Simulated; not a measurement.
# SbCr, a composed functional: a self-consistent calculation at fixed positions

Program: an electronic-structure code (development build), plane waves with its own PAW datasets. The cell is a known structure type with other elements put in, then strained and with its atoms displaced. It was generated, and needn't be a real material.

## Input

Lengths are in Å, energies in eV and positions fractional. Keys for the starting density, mixing and convergence are left out.

```yaml
crystal:
  lattice:
    - [0.055942, 2.657494, 2.71122]
    - [2.820227, -0.020291, 2.787453]
    - [2.778915, 2.692415, 0.021021]
  atoms:
    - { symbol: Sb, position: [0.016082, 0.995332, 0.979265] }
    - { symbol: Cr, position: [0.494187, 0.532643, 0.480383] }
kpoints:
  mp_grid: { grid: [6, 6, 6], shift: [0.0, 0.5, 0.5] }
magnetization:
  spin_polarized: false
scf:
  occupations: { method: fermi_dirac }
  lower_state_search: "off"
hamiltonian:
  pseudopotentials: { kind: paw }
  xc:
    exchange: { pbe: { weight: 1.0, kappa: 1.151, mu: 0.1468 } }
    correlation: pbe
basis:
  ecutwfc: 420
```

## Result

- Free energy: -9775.2724 eV per cell, -4887.6362 eV per atom (its zero depends on the PAW datasets)
- Energy extrapolated to zero smearing: -9775.1807 eV per cell
- Valence electrons: 29
- k-points at the start of the run: 108
- Spin: not polarised

Electrons near each atom are the smooth valence density's integral over a sphere (radii in Å: Sb 1.40, Cr 1.40). The spheres may overlap, only waves up to 11 Å⁻¹ are summed, and the values aren't ionic charges.

| Atom | Electrons |
|---|---|
| Sb 1 | 13.25 |
| Cr 2 | 13.23 |

Long-wave Fourier components of the smooth valence density, as the integral over the cell of the density times exp(-iG·r), in electrons:

| h k l | d, Å | Re | Im |
|---|---|---|---|
| 0 1 0 | 3.206 | -0.21 | 2.30 |
| 1 1 1 | 3.173 | -0.43 | 1.00 |
| 0 0 1 | 3.144 | -0.44 | 0.01 |
| 1 0 0 | 3.090 | -0.51 | -1.29 |
| 0 1 1 | 2.770 | 16.9 | 0.57 |
| 1 1 0 | 2.737 | 16.7 | -2.06 |
| 1 0 1 | 2.685 | 16.5 | 1.61 |
| 1 2 1 | 1.982 | 12.1 | -1.12 |
| 0 1 -1 | 1.937 | 11.6 | -2.63 |
| 1 1 2 | 1.934 | 11.9 | 1.55 |
| 1 -1 0 | 1.922 | 11.7 | 0.80 |
| 1 0 -1 | 1.913 | 11.7 | -1.82 |
| 2 1 1 | 1.897 | 11.7 | -0.29 |
| 0 2 1 | 1.681 | -0.58 | 2.39 |

This state isn't known to be the ground state. Spin polarisation was switched off, and a magnetic state may lie much lower.
